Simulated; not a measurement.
# Fe4, HSE06: a self-consistent calculation at fixed positions

Program: an electronic-structure code (development build), plane waves with its own PAW datasets. The cell is a known structure type with other elements put in, at an estimated volume. It was generated, and needn't be a real material.

## Input

Lengths are in Å, energies in eV and positions fractional. Keys for the starting density, mixing and convergence are left out.

```yaml
crystal:
  lattice:
    - [-1.928342, 0.0, 3.268181]
    - [0.0, -3.861813, 0.0]
    - [1.928342, 0.0, 3.268181]
  atoms:
    - { symbol: Fe, position: [0.1525, 0.9215, 0.1525], spin: 4.0 }
    - { symbol: Fe, position: [0.6525, 0.5785, 0.6525], spin: 4.0 }
    - { symbol: Fe, position: [0.8475, 0.0785, 0.8475], spin: 4.0 }
    - { symbol: Fe, position: [0.3475, 0.4215, 0.3475], spin: 4.0 }
kpoints:
  mp_grid: { grid: [5, 5, 5], shift: [0, 0, 0] }
magnetization:
  spin_polarized: true
scf:
  occupations: { method: cold, width: 0.0295 }
hamiltonian:
  pseudopotentials: { kind: paw }
  xc: hse06
basis:
  ecutwfc: 420
```

## Result

- Free energy: -17911.4196 eV per cell, -4477.8549 eV per atom (its zero depends on the PAW datasets)
- Energy extrapolated to zero smearing: -17911.4196 eV per cell
- Valence electrons: 64
- k-points at the start of the run: 27
- Spin: collinear
- Total spin moment of the cell: about 11.4 μB

Electrons near each atom are the smooth valence density's integral over a sphere (radii in Å: Fe 1.40). The spheres may overlap, only waves up to 11 Å⁻¹ are summed, and the values aren't ionic charges. The spin moments are the program's own, from other spheres that don't overlap.

| Atom | Electrons | Spin moment, μB |
|---|---|---|
| Fe 1 | 16.29 | 2.84 |
| Fe 2 | 16.29 | 2.84 |
| Fe 3 | 16.29 | 2.84 |
| Fe 4 | 16.29 | 2.84 |

Long-wave Fourier components of the smooth valence density, as its integral over the cell times exp(-iG·r), in electrons:

| h k l | d, Å | Re | Im |
|---|---|---|---|
| 1 0 1 | 3.268 | -16.3 | 0.00 |
| 0 1 1 | 2.518 | 20.6 | 0.00 |
| 0 1 -1 | 2.518 | 20.6 | 0.00 |
| 1 1 0 | 2.518 | 20.6 | 0.00 |
| 1 -1 0 | 2.518 | 20.6 | 0.00 |
| 1 1 1 | 2.495 | 18.0 | 0.00 |
| 1 -1 1 | 2.495 | -18.0 | 0.00 |
| 0 2 0 | 1.931 | 18.0 | 0.00 |
| 1 0 -1 | 1.928 | 32.5 | 0.00 |
| 1 1 2 | 1.703 | -23.9 | 0.00 |
| 1 -1 2 | 1.703 | -23.9 | 0.00 |
| 2 1 1 | 1.703 | -23.9 | 0.00 |
| 2 -1 1 | 1.703 | -23.9 | 0.00 |
| 0 2 1 | 1.669 | 18.9 | 0.00 |

This state isn't known to be the ground state.
